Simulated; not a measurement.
# Mn2O4H4, r2SCAN: a self-consistent calculation at fixed positions

Program: an electronic-structure code (development build), plane waves with its own PAW datasets. The cell is a known structure type with other elements put in, at an estimated volume. It was generated, and needn't be a real material.

## Input

Lengths are in Å, energies in eV and positions fractional. Keys for the starting density, mixing and convergence are left out.

```yaml
crystal:
  lattice:
    - [4.88181697, 0.0, 0.0]
    - [0.0, 4.32967811, 0.0]
    - [0.0, 0.0, 2.96712881]
  atoms:
    - { symbol: Mn, position: [0.0, 0.0, 0.0] }
    - { symbol: Mn, position: [0.5, 0.5, 0.5] }
    - { symbol: O, position: [0.353, 0.243, 0.0] }
    - { symbol: O, position: [0.647, 0.757, 0.0] }
    - { symbol: O, position: [0.853, 0.257, 0.5] }
    - { symbol: O, position: [0.147, 0.743, 0.5] }
    - { symbol: H, position: [0.5219, 0.0415, 0.0] }
    - { symbol: H, position: [0.4781, 0.9585, 0.0] }
    - { symbol: H, position: [0.0219, 0.4585, 0.5] }
    - { symbol: H, position: [0.9781, 0.5415, 0.5] }
kpoints:
  mp_grid: { grid: [4, 4, 6], shift: [0.5, 0.5, 0.5] }
magnetization:
  spin_polarized: false
scf:
  occupations: { method: fermi_dirac }
  lower_state_search: "off"
hamiltonian:
  pseudopotentials: { kind: paw }
  xc: r2scan
basis:
  ecutwfc: 500
```

## Result

- Free energy: -10125.3246 eV per cell, -1012.5325 eV per atom (its zero depends on the PAW datasets)
- Energy extrapolated to zero smearing: -10125.1690 eV per cell
- Valence electrons: 58
- k-points at the start of the run: 12
- Spin: not polarised

Electrons near each atom are the smooth valence density's integral over a sphere (radii in Å: Mn 1.40, O 0.95, H 0.66). The spheres may overlap, only waves up to 11 Å⁻¹ are summed, and the values aren't ionic charges.

| Atom | Electrons |
|---|---|
| Mn 1 | 15.31 |
| Mn 2 | 15.31 |
| O 3 | 5.80 |
| O 4 | 5.80 |
| O 5 | 5.80 |
| O 6 | 5.80 |
| H 7 | 1.29 |
| H 8 | 1.29 |
| H 9 | 1.29 |
| H 10 | 1.29 |

Long-wave Fourier components of the smooth valence density, as its integral over the cell times exp(-iG·r), in electrons:

| h k l | d, Å | Re | Im |
|---|---|---|---|
| 1 1 0 | 3.239 | 18.8 | 0.00 |
| 1 -1 0 | 3.239 | 18.8 | 0.00 |
| 1 0 1 | 2.535 | 7.15 | 0.00 |
| 1 0 -1 | 2.535 | 7.15 | 0.00 |
| 0 1 1 | 2.447 | 20.9 | 0.00 |
| 0 1 -1 | 2.447 | 20.9 | 0.00 |
| 2 0 0 | 2.441 | 15.9 | 0.00 |
| 1 1 1 | 2.188 | -10.6 | 0.00 |
| 1 1 -1 | 2.188 | -10.6 | 0.00 |
| 1 -1 1 | 2.188 | 10.6 | 0.00 |
| 1 -1 -1 | 2.188 | 10.6 | 0.00 |
| 0 2 0 | 2.165 | 4.56 | 0.00 |
| 2 1 0 | 2.126 | 12.4 | 0.00 |
| 2 -1 0 | 2.126 | -12.4 | 0.00 |

This state isn't known to be the ground state.
